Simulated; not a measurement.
# B2Br6, r2SCAN: a self-consistent calculation at fixed positions

Program: an electronic-structure code (development build), plane waves with its own PAW datasets. The cell matches entry 1511460 of the Crystallography Open Database, at 0.986 times its volume per atom.

## Input

Lengths are in Å, energies in eV and positions fractional. Keys for the starting density, mixing and convergence are left out.

```yaml
crystal:
  lattice:
    - [6.399279, 0.0, 0.0]
    - [-3.199639, 5.541938, 0.0]
    - [0.0, 0.0, 6.813465]
  atoms:
    - { symbol: B, position: [0.3333, 0.6667, 0.25] }
    - { symbol: B, position: [0.6666, 0.3333, 0.75] }
    - { symbol: Br, position: [0.04715, 0.36314, 0.25] }
    - { symbol: Br, position: [0.68401, 0.04715, 0.75] }
    - { symbol: Br, position: [0.63686, 0.68401, 0.25] }
    - { symbol: Br, position: [0.95285, 0.63686, 0.75] }
    - { symbol: Br, position: [0.31599, 0.95285, 0.25] }
    - { symbol: Br, position: [0.36314, 0.31599, 0.75] }
kpoints:
  mp_grid: { grid: [3, 3, 3], shift: [0.0, 0.0, 0.0] }
magnetization:
  spin_polarized: false
scf:
  occupations: { method: fermi_dirac, width: 0.0216 }
  lower_state_search: "off"
hamiltonian:
  pseudopotentials: { kind: paw }
  xc: r2scan
basis:
  ecutwfc: 500
```

## Result

- Free energy: -17074.9090 eV per cell, -2134.3636 eV per atom (its zero depends on the PAW datasets)
- Energy extrapolated to zero smearing: -17074.9090 eV per cell
- Valence electrons: 48
- k-points at the start of the run: 10
- Spin: not polarised

Electrons near each atom are the smooth valence density's integral over a sphere (radii in Å: B 1.15, Br 1.40). The spheres may overlap, only waves up to 11 Å⁻¹ are summed, and the values aren't ionic charges.

| Atom | Electrons |
|---|---|
| B 1 | 3.13 |
| B 2 | 3.13 |
| Br 3 | 6.23 |
| Br 4 | 6.23 |
| Br 5 | 6.22 |
| Br 6 | 6.22 |
| Br 7 | 6.23 |
| Br 8 | 6.23 |

Long-wave Fourier components of the smooth valence density, as its integral over the cell times exp(-iG·r), in electrons:

| h k l | d, Å | Re | Im |
|---|---|---|---|
| 1 0 0 | 5.542 | -3.29 | 0.00 |
| 0 1 0 | 5.542 | -3.29 | 0.00 |
| 1 -1 0 | 5.542 | -3.29 | 0.00 |
| 1 0 1 | 4.299 | -7.30 | 0.00 |
| 1 0 -1 | 4.299 | 7.30 | 0.00 |
| 0 1 1 | 4.299 | 7.30 | 0.00 |
| 0 1 -1 | 4.299 | -7.30 | 0.00 |
| 1 -1 1 | 4.299 | 7.30 | 0.00 |
| 1 -1 -1 | 4.299 | -7.30 | 0.00 |
| 0 0 2 | 3.407 | -23.8 | 0.00 |
| 1 1 0 | 3.200 | -6.24 | 0.00 |
| 2 -1 0 | 3.200 | -6.24 | 0.00 |
| 1 -2 0 | 3.200 | -6.24 | 0.00 |
| 1 0 2 | 2.902 | 1.81 | 0.00 |

This state isn't known to be the ground state.
